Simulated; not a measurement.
# PtRb4, r2SCAN: a self-consistent calculation at fixed positions

Program: an electronic-structure code (development build), plane waves with its own PAW datasets. The cell is a known structure type with other elements put in, at an estimated volume. It was generated, and needn't be a real material.

## Input

Lengths are in Å, energies in eV and positions fractional. Keys for the starting density, mixing and convergence are left out.

```yaml
crystal:
  lattice:
    - [-3.622048, 3.622048, 3.622048]
    - [3.622048, -3.622048, 3.622048]
    - [3.622048, 3.622048, -3.622048]
  atoms:
    - { symbol: Pt, position: [0.0, 0.0, 0.0] }
    - { symbol: Rb, position: [0.5, 0.5, 0.5] }
    - { symbol: Rb, position: [0.5, 0.0, 0.0] }
    - { symbol: Rb, position: [0.0, 0.0, 0.5] }
    - { symbol: Rb, position: [0.0, 0.5, 0.0] }
kpoints:
  mp_grid: { grid: [4, 4, 4], shift: [0.5, 0.5, 0.5] }
magnetization:
  spin_polarized: false
scf:
  occupations: { method: cold, width: 0.0189 }
  lower_state_search: "off"
hamiltonian:
  pseudopotentials: { kind: paw }
  xc: r2scan
basis:
  ecutwfc: 500
```

## Result

- Free energy: -25647.2692 eV per cell, -5129.4538 eV per atom (its zero depends on the PAW datasets)
- Energy extrapolated to zero smearing: -25647.2691 eV per cell
- Valence electrons: 54
- k-points at the start of the run: 6
- Spin: not polarised

Electrons near each atom are the smooth valence density's integral over a sphere (radii in Å: Pt 1.40, Rb 1.40). The spheres may overlap, only waves up to 11 Å⁻¹ are summed, and the values aren't ionic charges.

| Atom | Electrons |
|---|---|
| Pt 1 | 17.06 |
| Rb 2 | 7.52 |
| Rb 3 | 7.52 |
| Rb 4 | 7.52 |
| Rb 5 | 7.52 |

Long-wave Fourier components of the smooth valence density, as its integral over the cell times exp(-iG·r), in electrons:

| h k l | d, Å | Re | Im |
|---|---|---|---|
| 0 0 1 | 5.122 | 15.4 | 0.00 |
| 0 1 0 | 5.122 | 15.4 | 0.00 |
| 0 1 -1 | 5.122 | 15.4 | 0.00 |
| 1 0 0 | 5.122 | 15.4 | 0.00 |
| 1 0 -1 | 5.122 | 15.4 | 0.00 |
| 1 -1 0 | 5.122 | 15.4 | 0.00 |
| 1 1 -1 | 3.622 | -7.48 | 0.00 |
| 1 -1 1 | 3.622 | -7.48 | 0.00 |
| 1 -1 -1 | 3.622 | -7.48 | 0.00 |
| 0 1 1 | 2.957 | 10.7 | 0.00 |
| 0 1 -2 | 2.957 | 10.7 | 0.00 |
| 0 2 -1 | 2.957 | 10.7 | 0.00 |
| 1 0 1 | 2.957 | 10.7 | 0.00 |
| 1 0 -2 | 2.957 | 10.7 | 0.00 |

This state isn't known to be the ground state.
